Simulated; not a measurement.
# As2TbRu2, PBE: a self-consistent calculation at fixed positions

Program: an electronic-structure code (development build), plane waves with its own PAW datasets. The cell is a known structure type with other elements put in, then strained and with its atoms displaced. It was generated, and needn't be a real material.

## Input

Lengths are in Å, energies in eV and positions fractional. Keys for the starting density, mixing and convergence are left out.

```yaml
crystal:
  lattice:
    - [-0.035525, 4.386807, -0.056742]
    - [4.486308, -0.035525, 0.004065]
    - [2.220653, 2.241791, -5.181913]
  atoms:
    - { symbol: As, position: [0.35977, 0.38341, 0.227806] }
    - { symbol: As, position: [0.613041, 0.632302, 0.734282] }
    - { symbol: Tb, position: [0.000331, 0.996021, 0.991276] }
    - { symbol: Ru, position: [0.752206, 0.262598, 0.501173] }
    - { symbol: Ru, position: [0.272731, 0.752599, 0.491198] }
kpoints:
  mp_grid: { grid: [5, 5, 4], shift: [0.0, 0.0, 0.5] }
magnetization:
  spin_polarized: true
scf:
  occupations: { method: fermi_dirac }
hamiltonian:
  pseudopotentials: { kind: paw }
  xc: pbe
basis:
  ecutwfc: 420
```

## Result

- Free energy: -31416.0376 eV per cell, -6283.2075 eV per atom (its zero depends on the PAW datasets)
- Energy extrapolated to zero smearing: -31415.9144 eV per cell
- Valence electrons: 81
- k-points at the start of the run: 50
- Spin: collinear
- Total spin moment of the cell: about 5.7 μB

Electrons near each atom are the smooth valence density's integral over a sphere (radii in Å: As 1.40, Tb 1.40, Ru 1.40). The spheres may overlap, only waves up to 11 Å⁻¹ are summed, and the values aren't ionic charges. The spin moments are the program's own, from other spheres that don't overlap.

| Atom | Electrons | Spin moment, μB |
|---|---|---|
| As 1 | 14.19 | -0.01 |
| As 2 | 14.32 | -0.01 |
| Tb 3 | 16.63 | 5.72 |
| Ru 4 | 15.08 | 0.00 |
| Ru 5 | 15.07 | 0.00 |

Long-wave Fourier components of the smooth valence density, as its integral over the cell times exp(-iG·r), in electrons:

| h k l | d, Å | Re | Im |
|---|---|---|---|
| 0 0 1 | 5.154 | -10.7 | 0.28 |
| 0 1 0 | 4.116 | -3.51 | 1.22 |
| 0 1 1 | 4.111 | -1.45 | -0.09 |
| 1 0 1 | 4.073 | -2.06 | -2.78 |
| 1 0 0 | 3.998 | -4.02 | -1.30 |
| 1 -1 0 | 3.161 | 12.3 | 3.10 |
| 1 1 1 | 3.111 | 12.1 | 6.18 |
| 1 0 2 | 2.739 | 22.5 | 5.15 |
| 0 1 -1 | 2.730 | 23.4 | -2.49 |
| 0 1 2 | 2.726 | 21.4 | 3.83 |
| 1 -1 1 | 2.719 | 28.7 | 0.30 |
| 1 1 2 | 2.684 | 28.5 | 0.24 |
| 1 0 -1 | 2.672 | 25.0 | -1.21 |
| 1 -1 -1 | 2.671 | 27.6 | -1.81 |

This state isn't known to be the ground state. An open f shell has many self-consistent states, and a run often ends in a higher one.
